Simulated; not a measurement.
# Co2I4, PBE: a self-consistent calculation at fixed positions

Program: an electronic-structure code (development build), plane waves with its own PAW datasets. The cell is strained, with displaced atoms. It was generated, and needn't be a real material.

## Input

Lengths are in Å, energies in eV and positions fractional. Keys for the starting density, mixing and convergence are left out.

```yaml
crystal:
  lattice:
    - [5.625457, 3.267883, 0.212059]
    - [-2.045407, 3.562773, 0.008129]
    - [0.171229, 0.114622, 6.669369]
  atoms:
    - { symbol: Co, position: [0.982716, 0.998656, 0.0346] }
    - { symbol: Co, position: [0.532053, 0.511287, 0.977958] }
    - { symbol: I, position: [0.189449, 0.549064, 0.253429] }
    - { symbol: I, position: [0.669436, 0.02566, 0.249498] }
    - { symbol: I, position: [0.335209, 0.037634, 0.724717] }
    - { symbol: I, position: [0.861476, 0.450728, 0.743181] }
kpoints:
  mp_grid: { grid: [3, 5, 3], shift: [0.0, 0.5, 0.0] }
magnetization:
  spin_polarized: false
scf:
  occupations: { method: gaussian, width: 0.2741 }
  lower_state_search: "off"
hamiltonian:
  pseudopotentials: { kind: paw }
  xc: pbe
basis:
  ecutwfc: 420
```

## Result

- Free energy: -40302.1712 eV per cell, -6717.0285 eV per atom (its zero depends on the PAW datasets)
- Energy extrapolated to zero smearing: -40301.9735 eV per cell
- Valence electrons: 102
- k-points at the start of the run: 23
- Spin: not polarised

Electrons near each atom are the smooth valence density's integral over a sphere (radii in Å: Co 1.39, I 1.40). The spheres may overlap, only waves up to 11 Å⁻¹ are summed, and the values aren't ionic charges.

| Atom | Electrons |
|---|---|
| Co 1 | 16.27 |
| Co 2 | 16.15 |
| I 3 | 15.02 |
| I 4 | 15.08 |
| I 5 | 15.01 |
| I 6 | 15.05 |

Long-wave Fourier components of the smooth valence density, as the integral over the cell of the density times exp(-iG·r), in electrons:

| h k l | d, Å | Re | Im |
|---|---|---|---|
| 0 0 1 | 6.659 | 27.8 | -1.38 |
| 1 0 0 | 6.496 | 0.54 | 2.60 |
| 1 0 1 | 4.805 | 0.96 | 4.41 |
| 1 0 -1 | 4.509 | 0.23 | 7.97 |
| 0 1 0 | 4.108 | 0.72 | -3.84 |
| 0 1 1 | 3.502 | 6.43 | -3.53 |
| 0 1 -1 | 3.490 | -8.76 | 6.57 |
| 1 1 0 | 3.480 | 9.44 | 1.33 |
| 1 -1 0 | 3.464 | -0.42 | 0.39 |
| 0 0 2 | 3.329 | -18.7 | -5.98 |
| 2 0 0 | 3.248 | 4.20 | 1.23 |
| 1 1 1 | 3.132 | 64.0 | -8.47 |
| 1 -1 1 | 3.113 | 57.9 | 1.45 |
| 1 0 2 | 3.042 | -2.69 | -2.63 |

This state isn't known to be the ground state. Spin polarisation was switched off, and a magnetic state may lie much lower.
